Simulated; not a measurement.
# H8Pt2Na3, a composed functional: a self-consistent calculation at fixed positions

Program: an electronic-structure code (development build), plane waves with its own PAW datasets. The cell is a crystal's, with a point defect. It was generated, and needn't be a real material.

## Input

Lengths are in Å, energies in eV and positions fractional. Keys for the starting density, mixing and convergence are left out.

```yaml
crystal:
  lattice:
    - [-5.141498, -0.106722, 6.581571]
    - [2.563388, -2.59708, 3.326435]
    - [2.582606, 2.528794, 3.25862]
  atoms:
    - { symbol: H, position: [0.396144, 0.396026, 0.819523] }
    - { symbol: H, position: [0.891648, 0.884822, 0.320253] }
    - { symbol: H, position: [0.107049, 0.669744, 0.10994] }
    - { symbol: H, position: [0.6081, 0.174722, 0.608604] }
    - { symbol: H, position: [0.107536, 0.104409, 0.684042] }
    - { symbol: H, position: [0.608457, 0.603915, 0.18472] }
    - { symbol: H, position: [0.39687, 0.818832, 0.395737] }
    - { symbol: H, position: [0.891073, 0.31831, 0.897449] }
    - { symbol: Pt, position: [0.004589, 0.008895, 0.993674] }
    - { symbol: Pt, position: [0.496412, 0.49333, 0.501901] }
    - { symbol: Na, position: [0.124306, 0.618824, 0.624203] }
    - { symbol: Na, position: [0.624918, 0.127356, 0.1157] }
    - { symbol: Na, position: [0.377577, 0.86643, 0.88089] }
kpoints:
  mp_grid: { grid: [3, 4, 4], shift: [0.0, 0.0, 0.5] }
magnetization:
  spin_polarized: false
scf:
  occupations: { method: fermi_dirac }
  lower_state_search: "off"
hamiltonian:
  pseudopotentials: { kind: paw }
  xc:
    exchange: { pbe: { weight: 1.0, kappa: 0.74, mu: 0.2333 } }
    correlation: lyp
basis:
  ecutwfc: 420
```

## Result

- Free energy: -29649.2245 eV per cell, -2280.7096 eV per atom (its zero depends on the PAW datasets)
- Energy extrapolated to zero smearing: -29649.1066 eV per cell
- Valence electrons: 71
- k-points at the start of the run: 24
- Spin: not polarised

Electrons near each atom are the smooth valence density's integral over a sphere (radii in Å: H 0.66, Pt 1.40, Na 1.40). The spheres may overlap, only waves up to 11 Å⁻¹ are summed, and the values aren't ionic charges.

| Atom | Electrons |
|---|---|
| H 1 | 0.81 |
| H 2 | 0.72 |
| H 3 | 0.73 |
| H 4 | 0.77 |
| H 5 | 0.81 |
| H 6 | 0.77 |
| H 7 | 0.80 |
| H 8 | 0.77 |
| Pt 9 | 17.53 |
| Pt 10 | 17.65 |
| Na 11 | 8.30 |
| Na 12 | 8.29 |
| Na 13 | 8.32 |

Long-wave Fourier components of the smooth valence density, as its integral over the cell times exp(-iG·r), in electrons:

| h k l | d, Å | Re | Im |
|---|---|---|---|
| 1 0 0 | 8.102 | -6.06 | -6.61 |
| 0 1 0 | 4.352 | 4.59 | 3.96 |
| 0 0 1 | 4.312 | 5.68 | 6.07 |
| 1 1 0 | 4.096 | 28.6 | 7.11 |
| 0 1 1 | 4.054 | 29.0 | -7.09 |
| 2 0 0 | 4.051 | 28.7 | -7.51 |
| 1 1 1 | 4.037 | 5.20 | -6.44 |
| 1 0 1 | 3.992 | 27.4 | 7.52 |
| 1 0 -1 | 3.644 | 4.01 | -0.14 |
| 1 -1 0 | 3.617 | 3.93 | 0.75 |
| 1 -1 -1 | 3.319 | -4.74 | 4.92 |
| 2 1 1 | 3.291 | 8.81 | -0.56 |
| 2 1 0 | 3.213 | -5.35 | 2.66 |
| 2 0 1 | 3.129 | -4.23 | 4.26 |

This state isn't known to be the ground state.
